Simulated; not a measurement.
# Cs2Zn8As6, r2SCAN: a self-consistent calculation at fixed positions

Program: an electronic-structure code (development build), plane waves with its own PAW datasets. The cell is a slab in vacuum. It was generated, and needn't be a real material.

## Input

Lengths are in Å, energies in eV and positions fractional. Keys for the starting density, mixing and convergence are left out.

```yaml
crystal:
  lattice:
    - [10.354522, 0.0, 0.0]
    - [0.024021, -4.177796, 0.0]
    - [0.0, 0.0, 23.46089682]
  atoms:
    - { symbol: Cs, position: [0.502384, 0.004201, 0.36461535] }
    - { symbol: Cs, position: [0.500827, 0.940268, 0.54325728] }
    - { symbol: Zn, position: [0.848201, 0.986892, 0.45301911] }
    - { symbol: Zn, position: [0.851087, 0.946954, 0.6359273] }
    - { symbol: Zn, position: [0.84567, 0.475351, 0.36433306] }
    - { symbol: Zn, position: [0.850994, 0.461585, 0.54862984] }
    - { symbol: Zn, position: [0.160811, 0.983177, 0.45436202] }
    - { symbol: Zn, position: [0.164163, 0.944805, 0.63712404] }
    - { symbol: Zn, position: [0.15167, 0.476132, 0.36411381] }
    - { symbol: Zn, position: [0.163075, 0.459177, 0.54539497] }
    - { symbol: As, position: [0.709849, 0.486135, 0.45729999] }
    - { symbol: As, position: [0.717283, 0.442573, 0.63769501] }
    - { symbol: As, position: [0.28651, 0.478161, 0.45457397] }
    - { symbol: As, position: [0.297035, 0.437618, 0.6370199] }
    - { symbol: As, position: [0.006728, 0.986366, 0.36230499] }
    - { symbol: As, position: [0.998928, 0.967083, 0.54564529] }
kpoints:
  mp_grid: { grid: [2, 4, 1], shift: [0.0, 0.5, 0.0] }
magnetization:
  spin_polarized: false
scf:
  occupations: { method: gaussian, width: 0.2289 }
  lower_state_search: "off"
hamiltonian:
  pseudopotentials: { kind: paw }
  xc: r2scan
efield:
  axis: 3
  dipole_correction: true
  amplitude: -0.216
basis:
  ecutwfc: 500
```

## Result

- Free energy: -67166.9901 eV per cell, -4197.9369 eV per atom (its zero depends on the PAW datasets)
- Energy extrapolated to zero smearing: -67166.9670 eV per cell
- Valence electrons: 204
- k-points at the start of the run: 4
- Spin: not polarised

Electrons near each atom are the smooth valence density's integral over a sphere (radii in Å: Cs 1.40, Zn 1.40, As 1.40). The spheres may overlap, only waves up to 11 Å⁻¹ are summed, and the values aren't ionic charges.

| Atom | Electrons |
|---|---|
| Cs 1 | 6.69 |
| Cs 2 | 6.71 |
| Zn 3 | 11.22 |
| Zn 4 | 11.16 |
| Zn 5 | 11.06 |
| Zn 6 | 11.27 |
| Zn 7 | 11.28 |
| Zn 8 | 11.12 |
| Zn 9 | 11.14 |
| Zn 10 | 11.23 |
| As 11 | 14.12 |
| As 12 | 13.99 |
| As 13 | 14.21 |
| As 14 | 13.99 |
| As 15 | 14.11 |
| As 16 | 14.25 |

Long-wave Fourier components of the smooth valence density, as its integral over the cell times exp(-iG·r), in electrons:

| h k l | d, Å | Re | Im |
|---|---|---|---|
| 0 0 1 | 23.461 | -163 | 3.49 |
| 0 0 2 | 11.730 | 68.5 | -3.28 |
| 1 0 0 | 10.354 | 50.5 | -1.52 |
| 1 0 1 | 9.473 | -40.8 | -5.83 |
| 1 0 -1 | 9.473 | -39.9 | 8.32 |
| 0 0 3 | 7.820 | 17.9 | -1.64 |
| 1 0 2 | 7.763 | 17.3 | 5.90 |
| 1 0 -2 | 7.763 | 16.0 | -7.12 |
| 1 0 3 | 6.240 | 4.95 | 3.33 |
| 1 0 -3 | 6.240 | 6.30 | -3.24 |
| 0 0 4 | 5.865 | -48.6 | 8.77 |
| 2 0 0 | 5.177 | -39.1 | 2.17 |
| 1 0 4 | 5.103 | -13.6 | -16.6 |
| 1 0 -4 | 5.103 | -14.6 | 16.9 |

This state isn't known to be the ground state.
